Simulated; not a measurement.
# Pb4Sr2I4, PBE: a self-consistent calculation at fixed positions

Program: an electronic-structure code (development build), plane waves with its own PAW datasets. The cell is a known structure type with other elements put in, then strained and with its atoms displaced. It was generated, and needn't be a real material.

## Input

Lengths are in Å, energies in eV and positions fractional. Keys for the starting density, mixing and convergence are left out.

```yaml
crystal:
  lattice:
    - [7.289275, -0.043806, 0.012131]
    - [3.685726, -7.171382, -0.025423]
    - [2.66226, -0.0477, -7.414599]
  atoms:
    - { symbol: Pb, position: [0.138775, 0.995903, 0.67111] }
    - { symbol: Pb, position: [0.877232, 0.006744, 0.323584] }
    - { symbol: Sr, position: [0.129507, 0.735526, 0.008224] }
    - { symbol: Sr, position: [0.851239, 0.278812, 0.990174] }
    - { symbol: Pb, position: [0.685684, 0.034544, 0.125305] }
    - { symbol: Pb, position: [0.354831, 0.979099, 0.847653] }
    - { symbol: I, position: [0.413544, 0.618357, 0.277582] }
    - { symbol: I, position: [0.981202, 0.59004, 0.740616] }
    - { symbol: I, position: [0.590564, 0.412317, 0.710638] }
    - { symbol: I, position: [0.0619, 0.426005, 0.225055] }
kpoints:
  mp_grid: { grid: [3, 3, 3], shift: [0.0, 0.5, 0.0] }
magnetization:
  spin_polarized: false
scf:
  occupations: { method: fermi_dirac }
  lower_state_search: "off"
hamiltonian:
  pseudopotentials: { kind: paw }
  xc: pbe
basis:
  ecutwfc: 420
```

## Result

- Free energy: -84762.2843 eV per cell, -8476.2284 eV per atom (its zero depends on the PAW datasets)
- Energy extrapolated to zero smearing: -84762.1626 eV per cell
- Valence electrons: 144
- k-points at the start of the run: 14
- Spin: not polarised

Electrons near each atom are the smooth valence density's integral over a sphere (radii in Å: Pb 1.40, Sr 1.40, I 1.40). The spheres may overlap, only waves up to 11 Å⁻¹ are summed, and the values aren't ionic charges.

| Atom | Electrons |
|---|---|
| Pb 1 | 12.21 |
| Pb 2 | 12.25 |
| Sr 3 | 8.25 |
| Sr 4 | 8.24 |
| Pb 5 | 12.38 |
| Pb 6 | 12.22 |
| I 7 | 15.08 |
| I 8 | 15.09 |
| I 9 | 15.08 |
| I 10 | 15.13 |

Long-wave Fourier components of the smooth valence density, as its integral over the cell times exp(-iG·r), in electrons:

| h k l | d, Å | Re | Im |
|---|---|---|---|
| 0 0 1 | 7.419 | 16.4 | 1.15 |
| 0 1 0 | 7.149 | -4.87 | 2.57 |
| 1 1 0 | 6.208 | 20.3 | 2.72 |
| 1 0 0 | 6.169 | 17.6 | -2.20 |
| 1 1 1 | 5.703 | 11.7 | 0.35 |
| 1 0 1 | 5.643 | 8.68 | -0.06 |
| 0 1 1 | 5.170 | 5.37 | -1.71 |
| 0 1 -1 | 5.126 | 5.19 | -2.14 |
| 1 1 -1 | 4.171 | -26.3 | 5.06 |
| 1 0 -1 | 4.171 | -3.98 | 3.09 |
| 1 2 0 | 3.930 | -0.03 | -0.30 |
| 1 -1 0 | 3.900 | -18.6 | 1.69 |
| 1 2 1 | 3.801 | 44.4 | -7.11 |
| 1 -1 1 | 3.748 | 35.4 | 1.51 |

This state isn't known to be the ground state.
